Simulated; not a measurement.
# Rb2Te2N4H8, a composed functional: a self-consistent calculation at fixed positions

Program: an electronic-structure code (development build), plane waves with its own PAW datasets. The cell is a slab in vacuum. It was generated, and needn't be a real material.

## Input

Lengths are in Å, energies in eV and positions fractional. Keys for the starting density, mixing and convergence are left out.

```yaml
crystal:
  lattice:
    - [7.998647, 0.0, 0.0]
    - [-0.752592, 4.483828, 0.0]
    - [0.0, 0.0, 23.6268347]
  atoms:
    - { symbol: Rb, position: [0.539571, 0.799077, 0.64023958] }
    - { symbol: Rb, position: [0.451273, 0.22911, 0.49191377] }
    - { symbol: Te, position: [0.62438, 0.786278, 0.44502313] }
    - { symbol: Te, position: [0.360504, 0.234424, 0.60396717] }
    - { symbol: "N", position: [0.800326, 0.856852, 0.60560223] }
    - { symbol: "N", position: [0.179997, 0.16573, 0.4501419] }
    - { symbol: H, position: [0.799272, 0.848064, 0.56022878] }
    - { symbol: H, position: [0.202356, 0.183746, 0.4042789] }
    - { symbol: H, position: [0.871, 0.080984, 0.62112427] }
    - { symbol: H, position: [0.122681, 0.949983, 0.46457598] }
    - { symbol: "N", position: [0.924291, 0.641717, 0.63066841] }
    - { symbol: "N", position: [0.065309, 0.412198, 0.47341629] }
    - { symbol: H, position: [0.915155, 0.601564, 0.35976042] }
    - { symbol: H, position: [0.089339, 0.442424, 0.51744245] }
    - { symbol: H, position: [0.04507, 0.770106, 0.62257143] }
    - { symbol: H, position: [0.932321, 0.264274, 0.46734061] }
kpoints:
  mp_grid: { grid: [3, 4, 1], shift: [0.0, 0.5, 0.0] }
magnetization:
  spin_polarized: false
scf:
  occupations: { method: fermi_dirac }
  lower_state_search: "off"
hamiltonian:
  pseudopotentials: { kind: paw }
  xc: { exchange: r2scan, correlation: pbesol }
efield:
  axis: 3
  dipole_correction: true
basis:
  ecutwfc: 500
```

## Result

- Free energy: -22239.5590 eV per cell, -1389.9724 eV per atom (its zero depends on the PAW datasets)
- Energy extrapolated to zero smearing: -22239.3850 eV per cell
- Valence electrons: 78
- k-points at the start of the run: 6
- Spin: not polarised

Electrons near each atom are the smooth valence density's integral over a sphere (radii in Å: Rb 1.40, Te 1.40, N 1.02, H 0.66). The spheres may overlap, only waves up to 11 Å⁻¹ are summed, and the values aren't ionic charges.

| Atom | Electrons |
|---|---|
| Rb 1 | 7.76 |
| Rb 2 | 7.75 |
| Te 3 | 14.02 |
| Te 4 | 14.24 |
| N 5 | 5.20 |
| N 6 | 5.18 |
| H 7 | 0.86 |
| H 8 | 0.82 |
| H 9 | 0.76 |
| H 10 | 0.87 |
| N 11 | 4.82 |
| N 12 | 5.02 |
| H 13 | 0.42 |
| H 14 | 0.89 |
| H 15 | 0.91 |
| H 16 | 0.73 |

Long-wave Fourier components of the smooth valence density, as its integral over the cell times exp(-iG·r), in electrons:

| h k l | d, Å | Re | Im |
|---|---|---|---|
| 0 0 1 | 23.627 | -65.6 | 15.1 |
| 0 0 2 | 11.813 | 35.6 | -17.8 |
| 1 0 0 | 7.888 | -17.6 | -0.71 |
| 0 0 3 | 7.876 | -4.38 | 4.87 |
| 1 0 1 | 7.482 | 16.9 | -3.39 |
| 1 0 -1 | 7.482 | 12.6 | 5.98 |
| 1 0 2 | 6.560 | -12.2 | 3.10 |
| 1 0 -2 | 6.560 | -3.79 | -7.96 |
| 0 0 4 | 5.907 | -13.9 | 16.5 |
| 1 0 3 | 5.573 | 6.74 | 1.07 |
| 1 0 -3 | 5.573 | -4.77 | 4.70 |
| 1 0 4 | 4.728 | -2.74 | -5.78 |
| 1 0 -4 | 4.728 | 9.18 | 1.66 |
| 0 0 5 | 4.725 | 15.3 | -34.1 |

This state isn't known to be the ground state.
